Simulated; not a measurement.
# Ca4H4Br4, a composed functional: a self-consistent calculation at fixed positions

Program: an electronic-structure code (development build), plane waves with its own PAW datasets. The cell is a known structure type with other elements put in, at an estimated volume, with no exact symmetry. It was generated, and needn't be a real material.

## Input

Lengths are in Å, energies in eV and positions fractional. Keys for the starting density, mixing and convergence are left out.

```yaml
crystal:
  lattice:
    - [7.64293804, -0.01772774, 0.00325045]
    - [-0.00886387, 3.80993258, -0.00228833]
    - [0.00333214, -0.00469364, 7.81158955]
  atoms:
    - { symbol: Ca, position: [0.998614, 0.454641, 0.118857] }
    - { symbol: Ca, position: [0.51583, 0.480545, 0.151019] }
    - { symbol: Ca, position: [0.239667, 0.96285, 0.849767] }
    - { symbol: Ca, position: [0.759985, 0.023478, 0.849207] }
    - { symbol: H, position: [0.00481, 0.006963, 0.004994] }
    - { symbol: H, position: [0.494096, 0.94087, 0.000998] }
    - { symbol: H, position: [0.23823, 0.49456, 0.984183] }
    - { symbol: H, position: [0.721495, 0.533602, 0.009328] }
    - { symbol: Br, position: [0.014336, 0.534433, 0.668145] }
    - { symbol: Br, position: [0.483912, 0.463455, 0.648592] }
    - { symbol: Br, position: [0.266212, 0.008717, 0.361184] }
    - { symbol: Br, position: [0.778787, 0.094019, 0.321429] }
kpoints:
  mp_grid: { grid: [3, 5, 3], shift: [0.0, 0.5, 0.0] }
magnetization:
  spin_polarized: false
scf:
  occupations: { method: gaussian, width: 0.0192 }
  lower_state_search: "off"
hamiltonian:
  pseudopotentials: { kind: paw }
  xc: { exchange: r2scan, correlation: pbe }
basis:
  ecutwfc: 500
```

## Result

- Free energy: -18537.7760 eV per cell, -1544.8147 eV per atom (its zero depends on the PAW datasets)
- Energy extrapolated to zero smearing: -18537.7760 eV per cell
- Valence electrons: 72
- k-points at the start of the run: 23
- Spin: not polarised

Electrons near each atom are the smooth valence density's integral over a sphere (radii in Å: Ca 1.40, H 0.66, Br 1.40). The spheres may overlap, only waves up to 11 Å⁻¹ are summed, and the values aren't ionic charges.

| Atom | Electrons |
|---|---|
| Ca 1 | 8.55 |
| Ca 2 | 8.47 |
| Ca 3 | 8.49 |
| Ca 4 | 8.38 |
| H 5 | 0.75 |
| H 6 | 0.70 |
| H 7 | 0.72 |
| H 8 | 0.73 |
| Br 9 | 6.18 |
| Br 10 | 6.14 |
| Br 11 | 6.13 |
| Br 12 | 6.20 |

Long-wave Fourier components of the smooth valence density, as its integral over the cell times exp(-iG·r), in electrons:

| h k l | d, Å | Re | Im |
|---|---|---|---|
| 0 0 1 | 7.812 | 12.5 | 1.16 |
| 1 0 0 | 7.643 | 1.49 | -0.47 |
| 1 0 1 | 5.465 | 4.60 | 3.83 |
| 1 0 -1 | 5.461 | -0.15 | 0.44 |
| 0 0 2 | 3.906 | -8.97 | -0.44 |
| 2 0 0 | 3.821 | 0.26 | 0.72 |
| 0 1 0 | 3.810 | -0.50 | -4.26 |
| 1 0 2 | 3.479 | 2.16 | -0.63 |
| 1 0 -2 | 3.477 | -0.18 | -2.55 |
| 2 0 1 | 3.434 | 1.70 | -9.53 |
| 2 0 -1 | 3.432 | 0.01 | 5.08 |
| 0 1 -1 | 3.426 | 3.58 | -7.17 |
| 0 1 1 | 3.423 | -4.94 | 7.44 |
| 1 -1 0 | 3.416 | -2.76 | -0.52 |

This state isn't known to be the ground state.
